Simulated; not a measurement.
# SrCr3Mg, a composed functional: a self-consistent calculation at fixed positions

Program: an electronic-structure code (development build), plane waves with its own PAW datasets. The cell is a known structure type with other elements put in, at an estimated volume. It was generated, and needn't be a real material.

## Input

Lengths are in Å, energies in eV and positions fractional. Keys for the starting density, mixing and convergence are left out.

```yaml
crystal:
  lattice:
    - [0.0, 4.141689, 0.0]
    - [4.141689, 0.0, 0.0]
    - [2.070844, 2.070844, -5.576862]
  atoms:
    - { symbol: Sr, position: [0.0, 0.0, 0.0] }
    - { symbol: Cr, position: [0.6108, 0.6108, 0.7784] }
    - { symbol: Cr, position: [0.3892, 0.3892, 0.2216] }
    - { symbol: Cr, position: [0.75, 0.25, 0.5] }
    - { symbol: Mg, position: [0.25, 0.75, 0.5] }
kpoints:
  mp_grid: { grid: [5, 5, 3], shift: [0.5, 0.5, 0.0] }
magnetization:
  spin_polarized: false
scf:
  occupations: { method: methfessel_paxton, width: 0.0202 }
  lower_state_search: "off"
hamiltonian:
  pseudopotentials: { kind: paw }
  xc: { exchange: { pbe: 0.86, rpw86: 0.14 }, correlation: pbe }
basis:
  ecutwfc: 420
```

## Result

- Free energy: -15611.9192 eV per cell, -3122.3838 eV per atom (its zero depends on the PAW datasets)
- Energy extrapolated to zero smearing: -15611.9190 eV per cell
- Valence electrons: 62
- k-points at the start of the run: 24
- Spin: not polarised

Electrons near each atom are the smooth valence density's integral over a sphere (radii in Å: Sr 1.40, Cr 1.40, Mg 1.40). The spheres may overlap, only waves up to 11 Å⁻¹ are summed, and the values aren't ionic charges.

| Atom | Electrons |
|---|---|
| Sr 1 | 8.17 |
| Cr 2 | 13.36 |
| Cr 3 | 13.36 |
| Cr 4 | 13.27 |
| Mg 5 | 9.31 |

Long-wave Fourier components of the smooth valence density, as its integral over the cell times exp(-iG·r), in electrons:

| h k l | d, Å | Re | Im |
|---|---|---|---|
| 0 0 1 | 5.577 | -9.10 | 0.00 |
| 0 1 0 | 3.883 | -10.6 | -2.94 |
| 0 1 1 | 3.883 | -10.6 | 2.94 |
| 1 0 0 | 3.883 | -10.6 | 2.94 |
| 1 0 1 | 3.883 | -10.6 | -2.94 |
| 1 1 1 | 2.929 | 6.72 | 0.00 |
| 1 -1 0 | 2.929 | 6.72 | 0.00 |
| 0 0 2 | 2.788 | 3.37 | 0.00 |
| 0 1 2 | 2.767 | 12.9 | -1.94 |
| 0 1 -1 | 2.767 | 12.9 | 1.94 |
| 1 0 2 | 2.767 | 12.9 | 1.94 |
| 1 0 -1 | 2.767 | 12.9 | -1.94 |
| 1 1 2 | 2.593 | 21.8 | 0.00 |
| 1 -1 1 | 2.593 | 21.8 | 0.00 |

This state isn't known to be the ground state.
